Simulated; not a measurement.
# CrCo, PBE: a self-consistent calculation at fixed positions

Program: an electronic-structure code (development build), plane waves with its own PAW datasets. The cell is a known structure type with other elements put in, at an estimated volume. It was generated, and needn't be a real material.

## Input

Lengths are in Å, energies in eV and positions fractional. Keys for the starting density, mixing and convergence are left out.

```yaml
crystal:
  lattice:
    - [2.61332554, 0.0, 0.0]
    - [-1.30666277, 2.26320631, 0.0]
    - [0.0, 0.0, 4.23358738]
  atoms:
    - { symbol: Cr, position: [0.333333333, 0.666666667, 0.25], spin: 2.27, spin_axis: [0.0, 0.0, 1.0] }
    - { symbol: Co, position: [0.666666667, 0.333333333, 0.75], spin: 2.27, spin_axis: [0.86603, 0.0, -0.5] }
kpoints:
  mp_grid: { grid: [8, 8, 4], shift: [0.0, 0.0, 0.5] }
magnetization:
  noncollinear: true
  spin_orbit: false
scf:
  occupations: { method: fermi_dirac }
hamiltonian:
  pseudopotentials: { kind: paw }
  xc: pbe
basis:
  ecutwfc: 420
```

## Result

The moments were held by a constraint that the input above leaves out: spin_locking {"lock_directions": true}.

- Free energy: -8503.4417 eV per cell, -4251.7209 eV per atom (its zero depends on the PAW datasets)
- Energy extrapolated to zero smearing: -8503.3966 eV per cell
- Valence electrons: 31
- k-points at the start of the run: 20
- Spin: spinor wavefunctions
- Total spin moment of the cell: about (0.5, 0.0, -0.2) μB

Electrons near each atom are the smooth valence density's integral over a sphere (radii in Å: Cr 1.40, Co 1.39). The spheres may overlap, only waves up to 11 Å⁻¹ are summed, and the values aren't ionic charges. The spin moments are the program's own, under a smooth weight round each atom that overlaps its neighbours', so an atom can show some of a neighbour's spin and they needn't add up to the total.

| Atom | Electrons | Spin moment (x, y, z), μB |
|---|---|---|
| Cr 1 | 13.63 | 0.00, 0.00, 0.09 |
| Co 2 | 16.81 | 0.53, 0.00, -0.30 |

Long-wave Fourier components of the smooth valence density, as its integral over the cell times exp(-iG·r), in electrons:

| h k l | d, Å | Re | Im |
|---|---|---|---|
| 0 0 1 | 4.234 | 0.00 | 3.20 |
| 0 1 0 | 2.263 | -8.96 | -2.70 |
| 1 0 0 | 2.263 | -8.96 | 2.70 |
| 1 -1 0 | 2.263 | -8.96 | -2.70 |
| 0 0 2 | 2.117 | -16.9 | 0.00 |
| 0 1 1 | 1.996 | 13.9 | -1.49 |
| 0 1 -1 | 1.996 | -13.9 | 1.49 |
| 1 0 1 | 1.996 | -13.9 | -1.49 |
| 1 0 -1 | 1.996 | 13.9 | 1.49 |
| 1 -1 1 | 1.996 | 13.9 | -1.49 |
| 1 -1 -1 | 1.996 | -13.9 | 1.49 |
| 0 1 2 | 1.546 | 6.02 | 2.27 |
| 0 1 -2 | 1.546 | 6.02 | 2.27 |
| 1 0 2 | 1.546 | 6.02 | -2.27 |
